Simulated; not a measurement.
# Pb2CrSeO6, PBE: a self-consistent calculation at fixed positions

Program: an electronic-structure code (development build), plane waves with its own PAW datasets. The cell is a known structure type with other elements put in, at an estimated volume. It was generated, and needn't be a real material.

## Input

Lengths are in Å, energies in eV and positions fractional. Keys for the starting density, mixing and convergence are left out.

```yaml
crystal:
  lattice:
    - [-2.83305517, 2.83305517, 4.00534245]
    - [2.83305517, -2.83305517, 4.00534245]
    - [2.83305517, 2.83305517, -4.00534245]
  atoms:
    - { symbol: Pb, position: [0.25, 0.75, 0.5] }
    - { symbol: Pb, position: [0.75, 0.25, 0.5] }
    - { symbol: Cr, position: [0.0, 0.0, 0.0] }
    - { symbol: Se, position: [0.5, 0.5, 0.0] }
    - { symbol: O, position: [0.26145, 0.26145, 0.5229] }
    - { symbol: O, position: [0.26145, 0.73855, 0.0] }
    - { symbol: O, position: [0.73855, 0.73855, 0.4771] }
    - { symbol: O, position: [0.73855, 0.26145, 0.0] }
    - { symbol: O, position: [0.2596, 0.2596, 0.0] }
    - { symbol: O, position: [0.7404, 0.7404, 0.0] }
kpoints:
  mp_grid: { grid: [4, 4, 5], shift: [0.0, 0.0, 0.5] }
magnetization:
  spin_polarized: true
  magnetic_field: -10.1
scf:
  occupations: { method: fermi_dirac, width: 0.1019 }
hamiltonian:
  pseudopotentials: { kind: paw }
  xc: pbe
basis:
  ecutwfc: 420
```

## Result

- Free energy: -36059.0368 eV per cell, -3605.9037 eV per atom (its zero depends on the PAW datasets)
- Energy extrapolated to zero smearing: -36058.9729 eV per cell
- Valence electrons: 94
- k-points at the start of the run: 27
- Spin: collinear
- Total spin moment of the cell: about -3.1 μB

Electrons near each atom are the smooth valence density's integral over a sphere (radii in Å: Pb 1.40, Cr 1.40, Se 1.40, O 0.95). The spheres may overlap, only waves up to 11 Å⁻¹ are summed, and the values aren't ionic charges. The spin moments are the program's own, from other spheres that don't overlap.

| Atom | Electrons | Spin moment, μB |
|---|---|---|
| Pb 1 | 11.72 | 0.00 |
| Pb 2 | 11.72 | 0.00 |
| Cr 3 | 13.33 | -2.43 |
| Se 4 | 16.13 | -0.03 |
| O 5 | 5.65 | -0.03 |
| O 6 | 5.65 | -0.02 |
| O 7 | 5.65 | -0.03 |
| O 8 | 5.65 | -0.02 |
| O 9 | 5.64 | -0.02 |
| O 10 | 5.64 | -0.02 |

Long-wave Fourier components of the smooth valence density, as its integral over the cell times exp(-iG·r), in electrons:

| h k l | d, Å | Re | Im |
|---|---|---|---|
| 0 1 -1 | 4.626 | -3.77 | 0.00 |
| 1 0 0 | 4.626 | -3.77 | 0.00 |
| 0 1 0 | 4.626 | -3.77 | 0.00 |
| 1 0 -1 | 4.626 | -3.77 | 0.00 |
| 0 0 1 | 4.006 | 14.5 | 0.00 |
| 1 -1 0 | 4.006 | 14.5 | 0.00 |
| 1 1 -1 | 4.005 | 14.5 | 0.00 |
| 1 -1 1 | 2.833 | 24.6 | 0.00 |
| 1 -1 -1 | 2.833 | 24.6 | 0.00 |
| 0 2 -1 | 2.833 | 24.6 | 0.00 |
| 1 1 0 | 2.833 | 24.6 | 0.00 |
| 1 1 -2 | 2.833 | 24.6 | 0.00 |
| 2 0 -1 | 2.833 | 24.6 | 0.00 |
| 0 1 -2 | 2.416 | -0.57 | 0.00 |

This state isn't known to be the ground state.
